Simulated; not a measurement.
# Rh3Zr3Sb3, r2SCAN: a self-consistent calculation at fixed positions

Program: an electronic-structure code (development build), plane waves with its own PAW datasets. The cell is a known structure type with other elements put in, then strained and with its atoms displaced. It was generated, and needn't be a real material.

## Input

Lengths are in Å, energies in eV and positions fractional. Keys for the starting density, mixing and convergence are left out.

```yaml
crystal:
  lattice:
    - [3.643004, 6.181413, 0.05722]
    - [-3.63949, 6.179384, 0.020048]
    - [0.02042, 0.024507, 3.93523]
  atoms:
    - { symbol: Rh, position: [0.241575, 0.733885, 0.072046] }
    - { symbol: Rh, position: [0.732343, 0.004762, 0.952234] }
    - { symbol: Rh, position: [0.002385, 0.252749, 0.976636] }
    - { symbol: Zr, position: [0.565177, 0.422999, 0.446064] }
    - { symbol: Zr, position: [0.447403, 0.001147, 0.473464] }
    - { symbol: Zr, position: [0.997693, 0.595445, 0.453648] }
    - { symbol: Sb, position: [0.001006, 0.049629, 0.460768] }
    - { symbol: Sb, position: [0.285265, 0.37767, 0.908682] }
    - { symbol: Sb, position: [0.707772, 0.664428, 0.020144] }
kpoints:
  mp_grid: { grid: [3, 3, 5], shift: [0.0, 0.0, 0.0] }
magnetization:
  spin_polarized: false
scf:
  occupations: { method: fermi_dirac }
  lower_state_search: "off"
hamiltonian:
  pseudopotentials: { kind: paw }
  xc: r2scan
basis:
  ecutwfc: 500
```

## Result

- Free energy: -51333.0016 eV per cell, -5703.6668 eV per atom (its zero depends on the PAW datasets)
- Energy extrapolated to zero smearing: -51332.9292 eV per cell
- Valence electrons: 132
- k-points at the start of the run: 23
- Spin: not polarised

Electrons near each atom are the smooth valence density's integral over a sphere (radii in Å: Rh 1.40, Zr 1.40, Sb 1.40). The spheres may overlap, only waves up to 11 Å⁻¹ are summed, and the values aren't ionic charges.

| Atom | Electrons |
|---|---|
| Rh 1 | 16.37 |
| Rh 2 | 16.30 |
| Rh 3 | 16.59 |
| Zr 4 | 9.93 |
| Zr 5 | 9.91 |
| Zr 6 | 10.21 |
| Sb 7 | 13.47 |
| Sb 8 | 13.59 |
| Sb 9 | 13.56 |

Long-wave Fourier components of the smooth valence density, as the integral over the cell of the density times exp(-iG·r), in electrons:

| h k l | d, Å | Re | Im |
|---|---|---|---|
| 1 0 0 | 6.276 | 12.5 | 0.36 |
| 0 1 0 | 6.273 | 2.69 | -1.44 |
| 1 1 0 | 6.180 | 2.07 | 3.08 |
| 0 0 1 | 3.935 | 23.9 | -4.20 |
| 1 -1 0 | 3.641 | 5.90 | 19.2 |
| 2 1 0 | 3.587 | 11.0 | -21.2 |
| 1 2 0 | 3.585 | 1.83 | 1.34 |
| 1 0 1 | 3.357 | 1.03 | 0.41 |
| 1 1 1 | 3.338 | -11.7 | -6.94 |
| 0 1 -1 | 3.337 | -16.5 | 2.33 |
| 0 1 1 | 3.329 | 5.47 | 4.39 |
| 1 0 -1 | 3.311 | 4.40 | 2.37 |
| 1 1 -1 | 3.301 | 0.72 | 11.2 |
| 2 0 0 | 3.138 | -2.71 | -5.41 |

This state isn't known to be the ground state.
